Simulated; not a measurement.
# O2C2SH4, PBEsol: a self-consistent calculation at fixed positions

Program: an electronic-structure code (development build), plane waves with its own PAW datasets. The system is an isolated atom, molecule or cluster in a periodic box.

## Input

Lengths are in Å, energies in eV and positions fractional. Keys for the starting density, mixing and convergence are left out.

```yaml
crystal:
  lattice:
    - [13.364741, 0.0, 0.0]
    - [0.0, 11.788134, 0.0]
    - [0.0, 0.0, 12.148414]
  atoms:
    - { symbol: O, position: [0.513997211, 0.561654915, 0.553798325] }
    - { symbol: C, position: [0.571296548, 0.477649346, 0.499130494] }
    - { symbol: S, position: [0.502301845, 0.411880166, 0.39966523] }
    - { symbol: O, position: [0.391251499, 0.470109899, 0.438259402] }
    - { symbol: C, position: [0.413204095, 0.51414233, 0.554421345] }
    - { symbol: H, position: [0.595458753, 0.417254976, 0.561559855] }
    - { symbol: H, position: [0.636708371, 0.520769004, 0.465898442] }
    - { symbol: H, position: [0.363291629, 0.588119834, 0.573263335] }
    - { symbol: H, position: [0.404886921, 0.445637231, 0.60033477] }
kpoints:
  mp_grid: { grid: [1, 1, 1], shift: [0.0, 0.0, 0.0] }
magnetization:
  spin_polarized: false
scf:
  occupations: { method: fixed }
  lower_state_search: "off"
hamiltonian:
  pseudopotentials: { kind: paw }
  xc: pbesol
basis:
  ecutwfc: 420
```

## Result

- Free energy: -2559.2424 eV per cell, -284.3603 eV per atom (its zero depends on the PAW datasets)
- Valence electrons: 30
- k-points at the start of the run: 1
- Spin: not polarised

Electrons near each atom are the smooth valence density's integral over a sphere (radii in Å: O 0.95, C 1.06, S 1.32, H 0.66). The spheres may overlap, only waves up to 11 Å⁻¹ are summed, and the values aren't ionic charges.

| Atom | Electrons |
|---|---|
| O 1 | 5.90 |
| C 2 | 4.83 |
| S 3 | 5.98 |
| O 4 | 5.74 |
| C 5 | 4.69 |
| H 6 | 0.89 |
| H 7 | 0.87 |
| H 8 | 0.83 |
| H 9 | 1.02 |

Long-wave Fourier components of the smooth valence density, as its integral over the cell times exp(-iG·r), in electrons:

| h k l | d, Å | Re | Im |
|---|---|---|---|
| 1 0 0 | 13.365 | -25.9 | -3.50 |
| 0 0 1 | 12.148 | -26.5 | -1.35 |
| 0 1 0 | 11.788 | -27.2 | -2.20 |
| 1 0 1 | 8.990 | 22.5 | 4.12 |
| 1 0 -1 | 8.990 | 23.3 | 1.82 |
| 1 1 0 | 8.841 | 23.3 | 5.26 |
| 1 -1 0 | 8.841 | 23.5 | 1.45 |
| 0 1 1 | 8.460 | 21.3 | 2.54 |
| 0 1 -1 | 8.460 | 26.9 | 0.58 |
| 1 1 1 | 7.148 | -17.6 | -4.56 |
| 1 1 -1 | 7.148 | -23.6 | -3.75 |
| 1 -1 1 | 7.148 | -23.0 | -2.70 |
| 1 -1 -1 | 7.148 | -18.7 | -0.39 |
| 2 0 0 | 6.682 | 16.1 | 4.72 |

This state isn't known to be the ground state.
